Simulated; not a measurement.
# Al4As4, PBE: a self-consistent calculation at fixed positions

Program: an electronic-structure code (development build), plane waves with its own PAW datasets. The cell is disordered. It was generated, and needn't be a real material.

## Input

Lengths are in Å, energies in eV and positions fractional. Keys for the starting density, mixing and convergence are left out.

```yaml
crystal:
  lattice:
    - [5.090708, 0.47372, -0.395012]
    - [-0.662191, 6.899249, 0.336023]
    - [0.68295, 0.794965, 5.585546]
  atoms:
    - { symbol: Al, position: [0.159948, 0.405158, 0.531467] }
    - { symbol: Al, position: [0.198325, 0.837311, 0.654303] }
    - { symbol: Al, position: [0.696044, 0.626931, 0.641943] }
    - { symbol: Al, position: [0.059499, 0.241045, 0.098081] }
    - { symbol: As, position: [0.649031, 0.936221, 0.236285] }
    - { symbol: As, position: [0.564208, 0.217905, 0.820807] }
    - { symbol: As, position: [0.150108, 0.759407, 0.170687] }
    - { symbol: As, position: [0.603421, 0.503523, 0.162349] }
kpoints:
  mp_grid: { grid: [4, 3, 3], shift: [0.5, 0.0, 0.0] }
magnetization:
  spin_polarized: false
scf:
  occupations: { method: fermi_dirac }
  lower_state_search: "off"
hamiltonian:
  pseudopotentials: { kind: paw }
  xc: pbe
basis:
  ecutwfc: 420
```

## Result

- Free energy: -21571.4993 eV per cell, -2696.4374 eV per atom (its zero depends on the PAW datasets)
- Energy extrapolated to zero smearing: -21571.4337 eV per cell
- Valence electrons: 72
- k-points at the start of the run: 18
- Spin: not polarised

Electrons near each atom are the smooth valence density's integral over a sphere (radii in Å: Al 1.40, As 1.40). The spheres may overlap, only waves up to 11 Å⁻¹ are summed, and the values aren't ionic charges.

| Atom | Electrons |
|---|---|
| Al 1 | 1.72 |
| Al 2 | 1.67 |
| Al 3 | 1.76 |
| Al 4 | 1.65 |
| As 5 | 13.72 |
| As 6 | 13.72 |
| As 7 | 13.75 |
| As 8 | 13.71 |

Long-wave Fourier components of the smooth valence density, as its integral over the cell times exp(-iG·r), in electrons:

| h k l | d, Å | Re | Im |
|---|---|---|---|
| 0 1 0 | 6.831 | 0.40 | 5.92 |
| 0 0 1 | 5.585 | 17.4 | -21.7 |
| 1 0 0 | 5.119 | -19.7 | 10.7 |
| 0 1 1 | 4.753 | 21.9 | -0.15 |
| 1 -1 0 | 4.130 | -8.28 | -11.9 |
| 1 1 0 | 4.064 | 10.6 | 14.7 |
| 0 1 -1 | 3.994 | -26.2 | -0.47 |
| 1 0 1 | 3.889 | -3.60 | 1.06 |
| 1 0 -1 | 3.668 | -9.14 | 3.56 |
| 1 1 1 | 3.551 | 4.83 | 0.28 |
| 1 -1 -1 | 3.419 | -10.2 | -6.04 |
| 0 2 0 | 3.415 | -3.21 | 4.81 |
| 1 -1 1 | 3.231 | 5.51 | -12.1 |
| 0 2 1 | 3.173 | 8.24 | -16.6 |

This state isn't known to be the ground state.
